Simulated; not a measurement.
# Mn4P4Zn, r2SCAN: a self-consistent calculation at fixed positions

Program: an electronic-structure code (development build), plane waves with its own PAW datasets. The cell is a crystal's, with a point defect. It was generated, and needn't be a real material.

## Input

Lengths are in Å, energies in eV and positions fractional. Keys for the starting density, mixing and convergence are left out.

```yaml
crystal:
  lattice:
    - [6.238119, -0.004743, 0.004396]
    - [-0.004217, 5.49632, -0.011242]
    - [0.002358, -0.006782, 3.36067]
  atoms:
    - { symbol: Mn, position: [0.196533, 0.002933, 0.282405] }
    - { symbol: Mn, position: [0.788655, 0.000823, 0.718135] }
    - { symbol: Mn, position: [0.680313, 0.50314, 0.736124] }
    - { symbol: Mn, position: [0.318694, 0.506936, 0.211466] }
    - { symbol: P, position: [0.593817, 0.202395, 0.211757] }
    - { symbol: P, position: [0.434206, 0.819844, 0.752172] }
    - { symbol: P, position: [0.1038, 0.360216, 0.703195] }
    - { symbol: P, position: [0.929599, 0.733523, 0.255239] }
    - { symbol: Zn, position: [0.406311, 0.15761, 0.689659] }
kpoints:
  mp_grid: { grid: [3, 4, 5], shift: [0.0, 0.5, 0.5] }
magnetization:
  spin_polarized: false
scf:
  occupations: { method: methfessel_paxton, width: 0.1123 }
  lower_state_search: "off"
hamiltonian:
  pseudopotentials: { kind: paw }
  xc: r2scan
total_charge: -1
basis:
  ecutwfc: 500
```

## Result

- Free energy: -21958.4102 eV per cell, -2439.8234 eV per atom (its zero depends on the PAW datasets)
- Energy extrapolated to zero smearing: -21958.4089 eV per cell
- Valence electrons: 93
- k-points at the start of the run: 30
- Spin: not polarised

Electrons near each atom are the smooth valence density's integral over a sphere (radii in Å: Mn 1.40, P 1.39, Zn 1.40). The spheres may overlap, only waves up to 11 Å⁻¹ are summed, and the values aren't ionic charges.

| Atom | Electrons |
|---|---|
| Mn 1 | 15.27 |
| Mn 2 | 15.02 |
| Mn 3 | 14.86 |
| Mn 4 | 15.13 |
| P 5 | 5.64 |
| P 6 | 5.53 |
| P 7 | 4.96 |
| P 8 | 4.82 |
| Zn 9 | 13.63 |

Long-wave Fourier components of the smooth valence density, as its integral over the cell times exp(-iG·r), in electrons:

| h k l | d, Å | Re | Im |
|---|---|---|---|
| 1 0 0 | 6.238 | -12.9 | -5.82 |
| 0 1 0 | 5.496 | 5.73 | -7.63 |
| 1 -1 0 | 4.127 | 13.6 | -8.67 |
| 1 1 0 | 4.121 | 4.86 | 5.44 |
| 0 0 1 | 3.361 | -6.30 | 8.52 |
| 2 0 0 | 3.119 | -24.7 | 5.41 |
| 1 0 1 | 2.960 | -30.4 | -8.86 |
| 1 0 -1 | 2.957 | 30.2 | 7.16 |
| 0 1 -1 | 2.872 | -13.2 | -0.71 |
| 0 1 1 | 2.862 | -0.76 | 5.97 |
| 0 2 0 | 2.748 | 32.5 | -7.46 |
| 2 -1 0 | 2.715 | -3.50 | 5.22 |
| 2 1 0 | 2.711 | -0.12 | 1.58 |
| 1 -1 1 | 2.611 | 1.57 | 4.49 |

This state isn't known to be the ground state.
